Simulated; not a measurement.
# ClDy2Si4Al6, r2SCAN: a self-consistent calculation at fixed positions

Program: an electronic-structure code (development build), plane waves with its own PAW datasets. The cell is a known structure type with other elements put in, at an estimated volume. It was generated, and needn't be a real material.

## Input

Lengths are in Å, energies in eV and positions fractional. Keys for the starting density, mixing and convergence are left out.

```yaml
crystal:
  lattice:
    - [2.091467, 3.622525, 0.0]
    - [-2.091467, 3.622525, 0.0]
    - [0.0, -2.415017, 17.013548]
  atoms:
    - { symbol: Cl, position: [0.0, 0.0, 0.0] }
    - { symbol: Dy, position: [0.43376, 0.43386, 0.30138] }
    - { symbol: Dy, position: [0.56624, 0.56614, 0.69862] }
    - { symbol: Si, position: [0.13494, 0.13494, 0.40482] }
    - { symbol: Si, position: [0.86506, 0.86506, 0.59518] }
    - { symbol: Si, position: [0.73418, 0.73408, 0.20244] }
    - { symbol: Si, position: [0.26582, 0.26592, 0.79756] }
    - { symbol: Al, position: [0.81488, 0.81478, 0.44454] }
    - { symbol: Al, position: [0.18512, 0.18522, 0.55546] }
    - { symbol: Al, position: [0.68186, 0.68176, 0.04548] }
    - { symbol: Al, position: [0.31814, 0.31824, 0.95452] }
    - { symbol: Al, position: [0.0499, 0.0499, 0.1497] }
    - { symbol: Al, position: [0.9501, 0.9501, 0.8503] }
kpoints:
  mp_grid: { grid: [5, 5, 1], shift: [0.0, 0.0, 0.0] }
magnetization:
  spin_polarized: false
scf:
  occupations: { method: fermi_dirac }
  lower_state_search: standard
hamiltonian:
  pseudopotentials: { kind: paw }
  xc: r2scan
basis:
  ecutwfc: 500
```

## Result

- Free energy: -28109.5276 eV per cell, -2162.2714 eV per atom (its zero depends on the PAW datasets)
- Energy extrapolated to zero smearing: -28109.1725 eV per cell
- Valence electrons: 81
- k-points at the start of the run: 13
- Spin: not polarised

Electrons near each atom are the smooth valence density's integral over a sphere (radii in Å: Cl 1.28, Dy 1.40, Si 1.40, Al 1.40). The spheres may overlap, only waves up to 11 Å⁻¹ are summed, and the values aren't ionic charges.

| Atom | Electrons |
|---|---|
| Cl 1 | 6.46 |
| Dy 2 | 17.87 |
| Dy 3 | 17.87 |
| Si 4 | 3.52 |
| Si 5 | 3.52 |
| Si 6 | 3.39 |
| Si 7 | 3.39 |
| Al 8 | 2.15 |
| Al 9 | 2.15 |
| Al 10 | 2.13 |
| Al 11 | 2.13 |
| Al 12 | 2.08 |
| Al 13 | 2.08 |

Long-wave Fourier components of the smooth valence density, as its integral over the cell times exp(-iG·r), in electrons:

| h k l | d, Å | Re | Im |
|---|---|---|---|
| 0 0 1 | 17.014 | -6.27 | 0.00 |
| 0 0 2 | 8.507 | -20.1 | 0.00 |
| 0 0 3 | 5.671 | 27.7 | 0.00 |
| 0 0 4 | 4.253 | 11.1 | 0.00 |
| 0 1 0 | 3.613 | -18.1 | 0.00 |
| 1 0 0 | 3.613 | -18.1 | 0.00 |
| 1 1 -1 | 3.613 | -18.1 | 0.00 |
| 0 1 -1 | 3.587 | 18.5 | 0.00 |
| 1 1 0 | 3.587 | 18.5 | 0.00 |
| 1 0 -1 | 3.587 | 18.5 | 0.00 |
| 0 1 1 | 3.485 | 1.37 | 0.00 |
| 1 1 -2 | 3.485 | 1.34 | 0.00 |
| 1 0 1 | 3.485 | 1.35 | 0.00 |
| 0 1 -2 | 3.414 | 14.5 | 0.00 |

This state isn't known to be the ground state.
